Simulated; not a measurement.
# Rh12Mo4N16, a composed functional: a self-consistent calculation at fixed positions

Program: an electronic-structure code (development build), plane waves with its own PAW datasets. The cell is disordered. It was generated, and needn't be a real material.

## Input

Lengths are in Å, energies in eV and positions fractional. Keys for the starting density, mixing and convergence are left out.

```yaml
crystal:
  lattice:
    - [7.859586, -0.073295, -0.785928]
    - [1.002761, 7.529005, 0.627]
    - [0.293266, -0.828516, 6.352113]
  atoms:
    - { symbol: Rh, position: [0.765464, 0.369339, 0.754733] }
    - { symbol: Rh, position: [0.520821, 0.044298, 0.628968] }
    - { symbol: Rh, position: [0.369079, 0.258717, 0.374189] }
    - { symbol: Rh, position: [0.361997, 0.257027, 0.965693] }
    - { symbol: Rh, position: [0.094636, 0.412875, 0.804273] }
    - { symbol: Rh, position: [0.391039, 0.903017, 0.930478] }
    - { symbol: Rh, position: [0.822115, 0.862145, 0.242516] }
    - { symbol: Rh, position: [0.842335, 0.02207, 0.698656] }
    - { symbol: Rh, position: [0.109478, 0.080127, 0.861318] }
    - { symbol: Rh, position: [0.655736, 0.097476, 0.007419] }
    - { symbol: Rh, position: [0.925201, 0.684812, 0.673306] }
    - { symbol: Rh, position: [0.251399, 0.741119, 0.219099] }
    - { symbol: Mo, position: [0.6461, 0.650211, 0.96315] }
    - { symbol: Mo, position: [0.76574, 0.543684, 0.350342] }
    - { symbol: Mo, position: [0.076279, 0.16082, 0.240928] }
    - { symbol: Mo, position: [0.736642, 0.198086, 0.388798] }
    - { symbol: "N", position: [0.54136, 0.900945, 0.224313] }
    - { symbol: "N", position: [0.688425, 0.812547, 0.527319] }
    - { symbol: "N", position: [0.993549, 0.218136, 0.583979] }
    - { symbol: "N", position: [0.355201, 0.97248, 0.356749] }
    - { symbol: "N", position: [0.771248, 0.337176, 0.091346] }
    - { symbol: "N", position: [0.487646, 0.573078, 0.187862] }
    - { symbol: "N", position: [0.485478, 0.491107, 0.421406] }
    - { symbol: "N", position: [0.115415, 0.369839, 0.477558] }
    - { symbol: "N", position: [0.762857, 0.852837, 0.87461] }
    - { symbol: "N", position: [0.060593, 0.595921, 0.063657] }
    - { symbol: "N", position: [0.184983, 0.028826, 0.550035] }
    - { symbol: "N", position: [0.984999, 0.996879, 0.449156] }
    - { symbol: "N", position: [0.557125, 0.348384, 0.171244] }
    - { symbol: "N", position: [0.182069, 0.679722, 0.848906] }
    - { symbol: "N", position: [0.483759, 0.351352, 0.696921] }
    - { symbol: "N", position: [0.172372, 0.479101, 0.26665] }
kpoints:
  mp_grid: { grid: [3, 3, 3], shift: [0.0, 0.5, 0.0] }
magnetization:
  spin_polarized: false
scf:
  occupations: { method: fermi_dirac, width: 0.0473 }
  lower_state_search: "off"
hamiltonian:
  pseudopotentials: { kind: paw }
  xc:
    exchange: { pbe: { weight: 1.0, kappa: 1.229, mu: 0.1396 } }
    correlation: pbe
basis:
  ecutwfc: 420
```

## Result

- Free energy: -101775.5364 eV per cell, -3180.4855 eV per atom (its zero depends on the PAW datasets)
- Energy extrapolated to zero smearing: -101775.4353 eV per cell
- Valence electrons: 340
- k-points at the start of the run: 14
- Spin: not polarised

Electrons near each atom are the smooth valence density's integral over a sphere (radii in Å: Rh 1.40, Mo 1.40, N 1.02). The spheres may overlap, only waves up to 11 Å⁻¹ are summed, and the values aren't ionic charges.

| Atom | Electrons |
|---|---|
| Rh 1 | 16.38 |
| Rh 2 | 16.43 |
| Rh 3 | 16.58 |
| Rh 4 | 16.45 |
| Rh 5 | 16.53 |
| Rh 6 | 16.35 |
| Rh 7 | 16.39 |
| Rh 8 | 17.18 |
| Rh 9 | 16.64 |
| Rh 10 | 16.67 |
| Rh 11 | 16.35 |
| Rh 12 | 16.18 |
| Mo 13 | 12.75 |
| Mo 14 | 12.61 |
| Mo 15 | 12.72 |
| Mo 16 | 12.94 |
| N 17 | 4.57 |
| N 18 | 4.60 |
| N 19 | 4.82 |
| N 20 | 4.64 |
| N 21 | 4.73 |
| N 22 | 4.82 |
| N 23 | 4.62 |
| N 24 | 4.73 |
| N 25 | 4.92 |
| N 26 | 4.56 |
| N 27 | 4.62 |
| N 28 | 4.93 |
| N 29 | 4.84 |
| N 30 | 4.43 |
| N 31 | 4.47 |
| N 32 | 4.61 |

Long-wave Fourier components of the smooth valence density, as its integral over the cell times exp(-iG·r), in electrons:

| h k l | d, Å | Re | Im |
|---|---|---|---|
| 1 0 0 | 7.839 | -1.03 | 21.1 |
| 0 1 0 | 7.567 | 31.4 | -32.5 |
| 0 0 1 | 6.400 | 14.0 | 8.04 |
| 1 1 0 | 5.777 | -23.0 | 11.0 |
| 1 -1 0 | 5.164 | 1.70 | -6.02 |
| 1 0 -1 | 5.078 | -3.21 | -38.1 |
| 0 1 -1 | 4.972 | -11.9 | 1.96 |
| 1 0 1 | 4.846 | -28.9 | 6.18 |
| 0 1 1 | 4.806 | 13.8 | 18.9 |
| 1 1 -1 | 4.426 | -4.44 | 9.29 |
| 1 1 1 | 4.163 | 4.02 | -28.4 |
| 1 -1 -1 | 4.034 | -11.9 | 20.5 |
| 1 -1 1 | 4.004 | -8.11 | -8.40 |
| 2 0 0 | 3.920 | -22.6 | 2.36 |

This state isn't known to be the ground state.
